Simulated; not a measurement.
# As4Si2Zn2, a composed functional: a self-consistent calculation at fixed positions

Program: an electronic-structure code (development build), plane waves with its own PAW datasets. The cell is disordered. It was generated, and needn't be a real material.

## Input

Lengths are in Å, energies in eV and positions fractional. Keys for the starting density, mixing and convergence are left out.

```yaml
crystal:
  lattice:
    - [5.727467, -0.292004, -0.235088]
    - [-0.220639, 5.911548, -0.03656]
    - [-0.160477, 0.142764, 5.557882]
  atoms:
    - { symbol: As, position: [0.592309, 0.942722, 0.841437] }
    - { symbol: As, position: [0.739914, 0.159925, 0.384803] }
    - { symbol: As, position: [0.241499, 0.226087, 0.297758] }
    - { symbol: As, position: [0.824411, 0.64253, 0.497873] }
    - { symbol: Si, position: [0.892869, 0.399821, 0.962858] }
    - { symbol: Si, position: [0.392888, 0.496612, 0.71138] }
    - { symbol: Zn, position: [0.093771, 0.023005, 0.756986] }
    - { symbol: Zn, position: [0.22494, 0.738148, 0.192155] }
kpoints:
  mp_grid: { grid: [3, 3, 3], shift: [0.5, 0.0, 0.0] }
magnetization:
  spin_polarized: false
scf:
  occupations: { method: fermi_dirac }
  lower_state_search: "off"
hamiltonian:
  pseudopotentials: { kind: paw }
  xc: { exchange: { rpbe: 0.28, b88: 0.72 }, correlation: pbe }
basis:
  ecutwfc: 420
```

## Result

- Free energy: -27388.8023 eV per cell, -3423.6003 eV per atom (its zero depends on the PAW datasets)
- Energy extrapolated to zero smearing: -27388.7212 eV per cell
- Valence electrons: 92
- k-points at the start of the run: 14
- Spin: not polarised

Electrons near each atom are the smooth valence density's integral over a sphere (radii in Å: As 1.40, Si 1.40, Zn 1.40). The spheres may overlap, only waves up to 11 Å⁻¹ are summed, and the values aren't ionic charges.

| Atom | Electrons |
|---|---|
| As 1 | 13.65 |
| As 2 | 13.66 |
| As 3 | 13.72 |
| As 4 | 13.67 |
| Si 5 | 2.76 |
| Si 6 | 2.73 |
| Zn 7 | 10.93 |
| Zn 8 | 10.87 |

Long-wave Fourier components of the smooth valence density, as its integral over the cell times exp(-iG·r), in electrons:

| h k l | d, Å | Re | Im |
|---|---|---|---|
| 0 1 0 | 5.892 | 17.9 | -1.89 |
| 1 0 0 | 5.704 | 5.30 | 2.53 |
| 0 0 1 | 5.547 | -13.4 | -6.45 |
| 1 -1 0 | 4.288 | -1.97 | -0.53 |
| 1 0 -1 | 4.122 | 3.83 | -11.5 |
| 0 1 1 | 4.068 | -3.16 | 17.7 |
| 0 1 -1 | 4.010 | 17.5 | -5.24 |
| 1 1 0 | 3.932 | -7.47 | -0.17 |
| 1 0 1 | 3.845 | -18.7 | -17.0 |
| 1 -1 -1 | 3.501 | -5.90 | 2.62 |
| 1 -1 1 | 3.294 | -10.7 | 17.6 |
| 1 1 -1 | 3.267 | -3.19 | 3.47 |
| 1 1 1 | 3.151 | 11.4 | -6.15 |
| 0 2 0 | 2.946 | -7.43 | -17.7 |

This state isn't known to be the ground state.
